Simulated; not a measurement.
# Tb, PBE: a self-consistent calculation at fixed positions

Program: an electronic-structure code (development build), plane waves with its own PAW datasets. The system is an isolated atom, molecule or cluster in a periodic box.

## Input

Lengths are in Å, energies in eV and positions fractional. Keys for the starting density, mixing and convergence are left out.

```yaml
crystal:
  lattice:
    - [10.053416, 0.0, 0.0]
    - [0.0, 10.279909, 0.0]
    - [0.0, 0.0, 10.14022]
  atoms:
    - { symbol: Tb, position: [0.5, 0.5, 0.5], spin: 5.0 }
kpoints:
  mp_grid: { grid: [1, 1, 1], shift: [0.0, 0.0, 0.0] }
magnetization:
  spin_polarized: true
scf:
  occupations: { method: gaussian, width: 0.0248 }
hamiltonian:
  pseudopotentials: { kind: paw }
  xc: pbe
basis:
  ecutwfc: 420
```

## Result

- Free energy: -9940.7494 eV per cell, -9940.7494 eV per atom (its zero depends on the PAW datasets)
- Energy extrapolated to zero smearing: -9940.7467 eV per cell
- Valence electrons: 19
- k-points at the start of the run: 1 (the crystal's symmetry wasn't imposed)
- Spin: collinear
- Total spin moment of the cell: about 5.2 μB

Electrons near each atom are the smooth valence density's integral over a sphere (radii in Å: Tb 1.40). The spheres may overlap, only waves up to 11 Å⁻¹ are summed, and the values aren't ionic charges. The spin moments are the program's own, from other spheres that don't overlap.

| Atom | Electrons | Spin moment, μB |
|---|---|---|
| Tb 1 | 16.72 | 5.17 |

Long-wave Fourier components of the smooth valence density, as its integral over the cell times exp(-iG·r), in electrons:

| h k l | d, Å | Re | Im |
|---|---|---|---|
| 0 1 0 | 10.280 | -17.9 | 0.00 |
| 0 0 1 | 10.140 | -17.8 | 0.00 |
| 1 0 0 | 10.053 | -17.8 | 0.00 |
| 0 1 1 | 7.219 | 16.9 | 0.00 |
| 0 1 -1 | 7.219 | 16.9 | 0.00 |
| 1 1 0 | 7.188 | 16.9 | 0.00 |
| 1 -1 0 | 7.188 | 16.9 | 0.00 |
| 1 0 1 | 7.139 | 16.8 | 0.00 |
| 1 0 -1 | 7.139 | 16.8 | 0.00 |
| 1 1 1 | 5.864 | -16.0 | 0.00 |
| 1 1 -1 | 5.864 | -16.0 | 0.00 |
| 1 -1 1 | 5.864 | -16.0 | 0.00 |
| 1 -1 -1 | 5.864 | -16.0 | 0.00 |
| 0 2 0 | 5.140 | 15.4 | 0.00 |

This state isn't known to be the ground state.
